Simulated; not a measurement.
# O8W2Na4H, LDA: a self-consistent calculation at fixed positions

Program: an electronic-structure code (development build), plane waves with its own PAW datasets. The cell is a crystal's, with a point defect. It was generated, and needn't be a real material.

## Input

Lengths are in Å, energies in eV and positions fractional. Keys for the starting density, mixing and convergence are left out.

```yaml
crystal:
  lattice:
    - [0.028973, 5.58135, 0.003466]
    - [5.594261, -2.761275, -0.004459]
    - [2.999157, 0.011846, -6.098721]
  atoms:
    - { symbol: O, position: [0.317166, 0.634563, 0.653779] }
    - { symbol: O, position: [0.627773, 0.292927, 0.401366] }
    - { symbol: W, position: [0.191346, 0.33405, 0.796194] }
    - { symbol: W, position: [0.818323, 0.626708, 0.219975] }
    - { symbol: O, position: [0.045987, 0.108403, 0.672748] }
    - { symbol: O, position: [0.905582, 0.80917, 0.340093] }
    - { symbol: O, position: [0.397032, 0.28703, 0.953565] }
    - { symbol: O, position: [0.090778, 0.714018, 0.068791] }
    - { symbol: O, position: [0.603603, 0.701396, 0.119168] }
    - { symbol: O, position: [0.890073, 0.2988, 0.941147] }
    - { symbol: Na, position: [0.819703, 0.657584, 0.765081] }
    - { symbol: Na, position: [0.175741, 0.300265, 0.265812] }
    - { symbol: Na, position: [0.507506, 0.029771, 0.738486] }
    - { symbol: Na, position: [0.490057, 0.961521, 0.207235] }
    - { symbol: H, position: [0.794309, 0.981457, 0.008527] }
kpoints:
  mp_grid: { grid: [4, 4, 3], shift: [0.5, 0.0, 0.0] }
magnetization:
  spin_polarized: false
scf:
  occupations: { method: fermi_dirac }
  lower_state_search: "off"
hamiltonian:
  pseudopotentials: { kind: paw }
  xc: lda
total_charge: -2
basis:
  ecutwfc: 420
```

## Result

- Free energy: -30561.7330 eV per cell, -2037.4489 eV per atom (its zero depends on the PAW datasets)
- Energy extrapolated to zero smearing: -30561.6657 eV per cell
- Valence electrons: 115
- k-points at the start of the run: 24
- Spin: not polarised

Electrons near each atom are the smooth valence density's integral over a sphere (radii in Å: O 0.95, W 1.40, Na 1.40, H 0.66). The spheres may overlap, only waves up to 11 Å⁻¹ are summed, and the values aren't ionic charges.

| Atom | Electrons |
|---|---|
| O 1 | 6.17 |
| O 2 | 5.85 |
| W 3 | 15.85 |
| W 4 | 17.18 |
| O 5 | 5.76 |
| O 6 | 6.11 |
| O 7 | 6.04 |
| O 8 | 6.11 |
| O 9 | 6.25 |
| O 10 | 5.78 |
| Na 11 | 8.51 |
| Na 12 | 8.39 |
| Na 13 | 8.47 |
| Na 14 | 8.48 |
| H 15 | 0.63 |

Long-wave Fourier components of the smooth valence density, as its integral over the cell times exp(-iG·r), in electrons:

| h k l | d, Å | Re | Im |
|---|---|---|---|
| 0 0 1 | 6.097 | 14.3 | -0.93 |
| 0 1 1 | 5.157 | 10.3 | 1.75 |
| 0 1 0 | 5.032 | -8.08 | -1.74 |
| 1 0 0 | 4.901 | 3.66 | 1.58 |
| 1 -1 0 | 4.860 | 9.62 | -3.62 |
| 1 0 1 | 4.295 | 14.8 | 0.95 |
| 1 -1 -1 | 4.273 | 12.0 | 1.10 |
| 1 0 -1 | 3.474 | -10.8 | -1.65 |
| 1 -1 1 | 3.457 | -11.2 | -0.33 |
| 0 1 2 | 3.343 | 19.5 | -10.7 |
| 0 1 -1 | 3.241 | -16.0 | -0.25 |
| 1 1 1 | 3.106 | -11.5 | 1.86 |
| 1 -2 -1 | 3.076 | -12.8 | 1.89 |
| 0 0 2 | 3.049 | -31.9 | -2.54 |

This state isn't known to be the ground state.
